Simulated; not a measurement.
# TmPb3Cr4Te4, PBE: a self-consistent calculation at fixed positions

Program: an electronic-structure code (development build), plane waves with its own PAW datasets. The cell is a stack of two films. It was generated, and needn't be a real material.

## Input

Lengths are in Å, energies in eV and positions fractional. Keys for the starting density, mixing and convergence are left out.

```yaml
crystal:
  lattice:
    - [4.347461, 0.001083, 0.046923]
    - [0.001336, 5.307801, -0.081391]
    - [0.126921, -0.17838, 11.929015]
  atoms:
    - { symbol: Tm, position: [0.966761, 0.995832, 0.305187] }
    - { symbol: Pb, position: [0.47554, 0.486268, 0.319127] }
    - { symbol: Pb, position: [0.992239, 0.501587, 0.110428] }
    - { symbol: Pb, position: [0.492225, 0.99504, 0.113279] }
    - { symbol: Cr, position: [0.896889, 0.702633, 0.487224] }
    - { symbol: Cr, position: [0.391536, 0.720224, 0.760607] }
    - { symbol: Cr, position: [0.914973, 0.22611, 0.494002] }
    - { symbol: Cr, position: [0.397772, 0.231947, 0.753498] }
    - { symbol: Te, position: [0.435439, 0.980534, 0.569086] }
    - { symbol: Te, position: [0.920493, 0.948503, 0.845091] }
    - { symbol: Te, position: [0.875927, 0.464179, 0.656518] }
    - { symbol: Te, position: [0.384048, 0.456139, 0.928526] }
kpoints:
  mp_grid: { grid: [4, 4, 2], shift: [0.0, 0.5, 0.0] }
magnetization:
  spin_polarized: false
scf:
  occupations: { method: fermi_dirac }
  lower_state_search: "off"
hamiltonian:
  pseudopotentials: { kind: paw }
  xc: pbe
basis:
  ecutwfc: 420
```

## Result

- Free energy: -90056.1768 eV per cell, -7504.6814 eV per atom (its zero depends on the PAW datasets)
- Energy extrapolated to zero smearing: -90055.7994 eV per cell
- Valence electrons: 185
- k-points at the start of the run: 16
- Spin: not polarised

Electrons near each atom are the smooth valence density's integral over a sphere (radii in Å: Tm 1.40, Pb 1.40, Cr 1.40, Te 1.40). The spheres may overlap, only waves up to 11 Å⁻¹ are summed, and the values aren't ionic charges.

| Atom | Electrons |
|---|---|
| Tm 1 | 21.04 |
| Pb 2 | 12.04 |
| Pb 3 | 12.08 |
| Pb 4 | 12.01 |
| Cr 5 | 13.50 |
| Cr 6 | 13.59 |
| Cr 7 | 13.72 |
| Cr 8 | 13.67 |
| Te 9 | 14.29 |
| Te 10 | 14.16 |
| Te 11 | 14.46 |
| Te 12 | 14.34 |

Long-wave Fourier components of the smooth valence density, as its integral over the cell times exp(-iG·r), in electrons:

| h k l | d, Å | Re | Im |
|---|---|---|---|
| 0 0 1 | 11.923 | -18.7 | 13.8 |
| 0 0 2 | 5.961 | -12.4 | 4.62 |
| 0 1 0 | 5.306 | 6.16 | -1.27 |
| 0 1 -1 | 4.903 | -9.83 | 10.5 |
| 0 1 1 | 4.794 | -8.93 | -8.82 |
| 1 0 0 | 4.347 | 8.38 | 2.56 |
| 1 0 1 | 4.112 | -7.56 | -37.4 |
| 1 0 -1 | 4.056 | -28.4 | 1.64 |
| 0 1 -2 | 4.024 | -4.70 | -8.23 |
| 0 0 3 | 3.974 | -9.96 | -3.24 |
| 0 1 2 | 3.905 | -11.4 | 5.31 |
| 1 0 2 | 3.549 | 11.8 | 18.2 |
| 1 0 -2 | 3.477 | 5.71 | 2.79 |
| 1 1 0 | 3.364 | 5.00 | 6.25 |

This state isn't known to be the ground state.
